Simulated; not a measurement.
# N2CLi2B2Tb, r2SCAN +U: a self-consistent calculation at fixed positions

Program: an electronic-structure code (development build), plane waves with its own PAW datasets. The cell is a stack of two films. It was generated, and needn't be a real material.

## Input

Lengths are in Å, energies in eV and positions fractional. Keys for the starting density, mixing and convergence are left out.

```yaml
crystal:
  lattice:
    - [3.738567, -0.00455, -0.014572]
    - [0.004194, -3.457551, 0.049566]
    - [-0.027961, -0.103179, 7.020634]
  atoms:
    - { symbol: "N", position: [0.059236, 0.33169, 0.530921] }
    - { symbol: "N", position: [0.522322, 0.829442, 0.261462] }
    - { symbol: C, position: [0.5338, 0.809842, 0.089373] }
    - { symbol: Li, position: [0.01041, 0.82616, 0.397206] }
    - { symbol: Li, position: [0.556084, 0.329769, 0.387041] }
    - { symbol: B, position: [0.48969, 0.112815, 0.941231] }
    - { symbol: B, position: [0.492062, 0.101207, 0.683441] }
    - { symbol: Tb, position: [0.019849, 0.653475, 0.815839] }
kpoints:
  mp_grid: { grid: [5, 5, 3], shift: [0.0, 0.0, 0.5] }
magnetization:
  spin_polarized: true
scf:
  occupations: { method: fermi_dirac }
hamiltonian:
  pseudopotentials: { kind: paw }
  xc: r2scan
  hubbard: { projectors: atomic, sites: [{ species: Tb, l: f, u_eff: 2.54 }] }
basis:
  ecutwfc: 500
```

## Result

- Free energy: -11701.5038 eV per cell, -1462.6880 eV per atom (its zero depends on the PAW datasets)
- Energy extrapolated to zero smearing: -11701.4773 eV per cell
- Valence electrons: 45
- k-points at the start of the run: 38
- Spin: collinear
- Total spin moment of the cell: about 6.0 μB

Electrons near each atom are the smooth valence density's integral over a sphere (radii in Å: N 1.02, C 1.06, Li 1.40, B 1.15, Tb 1.40). The spheres may overlap, only waves up to 11 Å⁻¹ are summed, and the values aren't ionic charges. The spin moments are the program's own, from other spheres that don't overlap.

| Atom | Electrons | Spin moment, μB |
|---|---|---|
| N 1 | 4.68 | -0.04 |
| N 2 | 5.39 | 0.00 |
| C 3 | 4.75 | 0.00 |
| Li 4 | 3.57 | 0.00 |
| Li 5 | 3.66 | 0.00 |
| B 6 | 3.34 | -0.01 |
| B 7 | 2.58 | -0.01 |
| Tb 8 | 16.88 | 5.96 |

Eigenvalues of the Hubbard occupation matrices (spin up; spin down):

- Tb 8 4f: 1.00 1.00 1.00 1.00 1.00 1.00 1.00; 0.01 0.01 0.01 0.02 0.02 0.03 0.98

Long-wave Fourier components of the smooth valence density, as its integral over the cell times exp(-iG·r), in electrons:

| h k l | d, Å | Re | Im |
|---|---|---|---|
| 0 0 1 | 7.018 | 2.10 | 9.87 |
| 1 0 0 | 3.739 | 6.80 | -1.62 |
| 0 0 2 | 3.509 | -6.66 | 10.4 |
| 0 1 0 | 3.456 | -3.73 | 10.8 |
| 1 0 -1 | 3.311 | -4.30 | -14.2 |
| 1 0 1 | 3.289 | 1.54 | 15.4 |
| 0 1 1 | 3.137 | -2.82 | 0.62 |
| 0 1 -1 | 3.066 | 3.36 | 14.7 |
| 1 0 -2 | 2.569 | -2.33 | -7.87 |
| 1 0 2 | 2.549 | -1.51 | 7.10 |
| 1 1 0 | 2.541 | -9.12 | 6.71 |
| 1 -1 0 | 2.535 | -8.93 | -4.41 |
| 0 1 2 | 2.499 | -3.96 | -13.5 |
| 0 1 -2 | 2.428 | 7.01 | -5.32 |

This state isn't known to be the ground state. An open f shell has many self-consistent states, and a run often ends in a higher one.
